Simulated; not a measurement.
# NdP, PBEsol: a self-consistent calculation at fixed positions

Program: an electronic-structure code (development build), plane waves with its own PAW datasets. The cell is a known structure type with other elements put in, then strained and with its atoms displaced. It was generated, and needn't be a real material.

## Input

Lengths are in Å, energies in eV and positions fractional. Keys for the starting density, mixing and convergence are left out.

```yaml
crystal:
  lattice:
    - [0.0544, 2.744806, 2.714451]
    - [2.864106, -0.063173, 2.832025]
    - [2.809898, 2.808172, -0.008966]
  atoms:
    - { symbol: Nd, position: [0.995782, 0.992746, 0.983339] }
    - { symbol: P, position: [0.509071, 0.509355, 0.50665] }
kpoints:
  mp_grid: { grid: [6, 5, 6], shift: [0.0, 0.0, 0.0] }
magnetization:
  spin_polarized: false
scf:
  occupations: { method: gaussian, width: 0.034 }
  lower_state_search: "off"
hamiltonian:
  pseudopotentials: { kind: paw }
  xc: pbesol
basis:
  ecutwfc: 420
```

## Result

- Free energy: -7976.9388 eV per cell, -3988.4694 eV per atom (its zero depends on the PAW datasets)
- Energy extrapolated to zero smearing: -7976.9304 eV per cell
- Valence electrons: 19
- k-points at the start of the run: 92
- Spin: not polarised

Electrons near each atom are the smooth valence density's integral over a sphere (radii in Å: Nd 1.40, P 1.39). The spheres may overlap, only waves up to 11 Å⁻¹ are summed, and the values aren't ionic charges.

| Atom | Electrons |
|---|---|
| Nd 1 | 11.64 |
| P 2 | 4.67 |

Long-wave Fourier components of the smooth valence density, as the integral over the cell of the density times exp(-iG·r), in electrons:

| h k l | d, Å | Re | Im |
|---|---|---|---|
| 0 1 0 | 3.322 | 5.10 | 0.48 |
| 0 0 1 | 3.237 | 4.97 | 0.84 |
| 1 1 1 | 3.223 | 4.91 | 1.61 |
| 1 0 0 | 3.140 | 4.89 | 0.30 |
| 0 1 1 | 2.808 | 7.38 | 0.71 |
| 1 0 1 | 2.806 | 7.39 | 0.61 |
| 1 1 0 | 2.774 | 7.27 | 0.23 |
| 0 1 -1 | 2.019 | 3.49 | -0.19 |
| 1 2 1 | 2.013 | 3.38 | 0.62 |
| 1 1 2 | 1.986 | 3.21 | 0.78 |
| 1 -1 0 | 1.984 | 3.31 | -0.06 |
| 1 0 -1 | 1.936 | 3.05 | -0.23 |
| 2 1 1 | 1.929 | 2.96 | 0.52 |
| 1 -1 1 | 1.718 | 2.00 | 0.15 |

This state isn't known to be the ground state. Spin polarisation was switched off, and a magnetic state may lie much lower.
